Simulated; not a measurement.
# Ni2Cr4O8, r2SCAN: a self-consistent calculation at fixed positions

Program: an electronic-structure code (development build), plane waves with its own PAW datasets. The cell is a known structure type with other elements put in, at an estimated volume. It was generated, and needn't be a real material.

## Input

Lengths are in Å, energies in eV and positions fractional. Keys for the starting density, mixing and convergence are left out.

```yaml
crystal:
  lattice:
    - [0.0, 4.04630606, 4.04630606]
    - [4.04630606, 0.0, 4.04630606]
    - [4.04630606, 4.04630606, 0.0]
  atoms:
    - { symbol: Ni, position: [0.125, 0.125, 0.125] }
    - { symbol: Ni, position: [0.875, 0.875, 0.875] }
    - { symbol: Cr, position: [0.5, 0.5, 0.5] }
    - { symbol: Cr, position: [0.0, 0.5, 0.5] }
    - { symbol: Cr, position: [0.5, 0.5, 0.0] }
    - { symbol: Cr, position: [0.5, 0.0, 0.5] }
    - { symbol: O, position: [0.2648, 0.2648, 0.2648] }
    - { symbol: O, position: [0.2944, 0.7352, 0.7352] }
    - { symbol: O, position: [0.2648, 0.2648, 0.7056] }
    - { symbol: O, position: [0.7352, 0.2944, 0.7352] }
    - { symbol: O, position: [0.7056, 0.2648, 0.2648] }
    - { symbol: O, position: [0.7352, 0.7352, 0.7352] }
    - { symbol: O, position: [0.2648, 0.7056, 0.2648] }
    - { symbol: O, position: [0.7352, 0.7352, 0.2944] }
kpoints:
  mp_grid: { grid: [4, 4, 4], shift: [0.0, 0.0, 0.0] }
magnetization:
  spin_polarized: false
scf:
  occupations: { method: methfessel_paxton, width: 0.0149 }
  lower_state_search: "off"
hamiltonian:
  pseudopotentials: { kind: paw }
  xc: r2scan
basis:
  ecutwfc: 500
```

## Result

- Free energy: -29768.7812 eV per cell, -2126.3415 eV per atom (its zero depends on the PAW datasets)
- Energy extrapolated to zero smearing: -29768.7810 eV per cell
- Valence electrons: 140
- k-points at the start of the run: 8
- Spin: not polarised

Electrons near each atom are the smooth valence density's integral over a sphere (radii in Å: Ni 1.38, Cr 1.40, O 0.95). The spheres may overlap, only waves up to 11 Å⁻¹ are summed, and the values aren't ionic charges.

| Atom | Electrons |
|---|---|
| Ni 1 | 17.90 |
| Ni 2 | 17.90 |
| Cr 3 | 14.84 |
| Cr 4 | 14.84 |
| Cr 5 | 14.84 |
| Cr 6 | 14.84 |
| O 7 | 5.84 |
| O 8 | 5.84 |
| O 9 | 5.84 |
| O 10 | 5.84 |
| O 11 | 5.84 |
| O 12 | 5.84 |
| O 13 | 5.84 |
| O 14 | 5.84 |

Long-wave Fourier components of the smooth valence density, as its integral over the cell times exp(-iG·r), in electrons:

| h k l | d, Å | Re | Im |
|---|---|---|---|
| 0 0 1 | 4.672 | -6.58 | 0.00 |
| 0 1 0 | 4.672 | -6.58 | 0.00 |
| 1 0 0 | 4.672 | -6.58 | 0.00 |
| 1 1 1 | 4.672 | 6.58 | 0.00 |
| 1 2 1 | 2.861 | -27.7 | 0.00 |
| 2 1 1 | 2.861 | -27.7 | 0.00 |
| 0 1 -1 | 2.861 | 27.7 | 0.00 |
| 1 0 -1 | 2.861 | 27.7 | 0.00 |
| 1 1 2 | 2.861 | -27.7 | 0.00 |
| 1 -1 0 | 2.861 | 27.7 | 0.00 |
| 0 1 2 | 2.440 | -31.7 | 0.00 |
| 0 2 1 | 2.440 | -31.7 | 0.00 |
| 1 0 2 | 2.440 | -31.7 | 0.00 |
| 1 1 -1 | 2.440 | 31.7 | 0.00 |

This state isn't known to be the ground state.
